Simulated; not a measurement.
# Sm2Ga8Ni2, PBE: a self-consistent calculation at fixed positions

Program: an electronic-structure code (development build), plane waves with its own PAW datasets. The cell is a known structure type with other elements put in, then strained and with its atoms displaced. It was generated, and needn't be a real material.

## Input

Lengths are in Å, energies in eV and positions fractional. Keys for the starting density, mixing and convergence are left out.

```yaml
crystal:
  lattice:
    - [4.103382, -0.003649, 0.022636]
    - [2.058596, -7.837528, 0.010815]
    - [-0.035429, -0.000416, -6.456474]
  atoms:
    - { symbol: Sm, position: [0.871457, 0.248756, 0.755903] }
    - { symbol: Sm, position: [0.152481, 0.767781, 0.26663] }
    - { symbol: Ga, position: [0.286312, 0.360965, 0.053332] }
    - { symbol: Ga, position: [0.756786, 0.626088, 0.489199] }
    - { symbol: Ga, position: [0.753845, 0.654033, 0.961145] }
    - { symbol: Ga, position: [0.265431, 0.393142, 0.466634] }
    - { symbol: Ga, position: [0.129477, 0.826958, 0.777341] }
    - { symbol: Ga, position: [0.928716, 0.163231, 0.278131] }
    - { symbol: Ni, position: [0.248711, 0.560986, 0.73516] }
    - { symbol: Ni, position: [0.759131, 0.463546, 0.279842] }
    - { symbol: Ga, position: [0.544178, 0.999819, 0.998696] }
    - { symbol: Ga, position: [0.432237, 0.029405, 0.48498] }
kpoints:
  mp_grid: { grid: [5, 3, 3], shift: [0.0, 0.5, 0.5] }
magnetization:
  spin_polarized: false
scf:
  occupations: { method: fermi_dirac }
  lower_state_search: "off"
hamiltonian:
  pseudopotentials: { kind: paw }
  xc: pbe
basis:
  ecutwfc: 420
```

## Result

- Free energy: -58426.7075 eV per cell, -4868.8923 eV per atom (its zero depends on the PAW datasets)
- Energy extrapolated to zero smearing: -58425.9459 eV per cell
- Valence electrons: 172
- k-points at the start of the run: 23
- Spin: not polarised

Electrons near each atom are the smooth valence density's integral over a sphere (radii in Å: Sm 1.40, Ga 1.40, Ni 1.38). The spheres may overlap, only waves up to 11 Å⁻¹ are summed, and the values aren't ionic charges.

| Atom | Electrons |
|---|---|
| Sm 1 | 13.76 |
| Sm 2 | 13.89 |
| Ga 3 | 12.13 |
| Ga 4 | 13.06 |
| Ga 5 | 12.16 |
| Ga 6 | 12.53 |
| Ga 7 | 12.27 |
| Ga 8 | 12.13 |
| Ni 9 | 18.12 |
| Ni 10 | 18.45 |
| Ga 11 | 11.92 |
| Ga 12 | 11.98 |

Long-wave Fourier components of the smooth valence density, as its integral over the cell times exp(-iG·r), in electrons:

| h k l | d, Å | Re | Im |
|---|---|---|---|
| 0 1 0 | 7.836 | -27.7 | 2.39 |
| 0 0 1 | 6.456 | -6.39 | -5.02 |
| 0 1 1 | 4.983 | -2.41 | 4.39 |
| 0 1 -1 | 4.982 | 18.0 | 2.56 |
| 1 1 0 | 3.971 | -3.97 | -1.21 |
| 1 0 0 | 3.968 | 9.20 | -5.26 |
| 0 2 0 | 3.918 | 9.21 | -5.70 |
| 1 1 -1 | 3.399 | 16.7 | 2.73 |
| 1 0 -1 | 3.397 | -20.4 | 4.61 |
| 1 1 1 | 3.367 | -21.5 | 12.6 |
| 1 0 1 | 3.364 | 14.9 | 4.77 |
| 0 2 1 | 3.350 | -0.71 | 1.34 |
| 0 2 -1 | 3.349 | -17.6 | 11.6 |
| 1 2 0 | 3.230 | -5.26 | -1.27 |

This state isn't known to be the ground state.
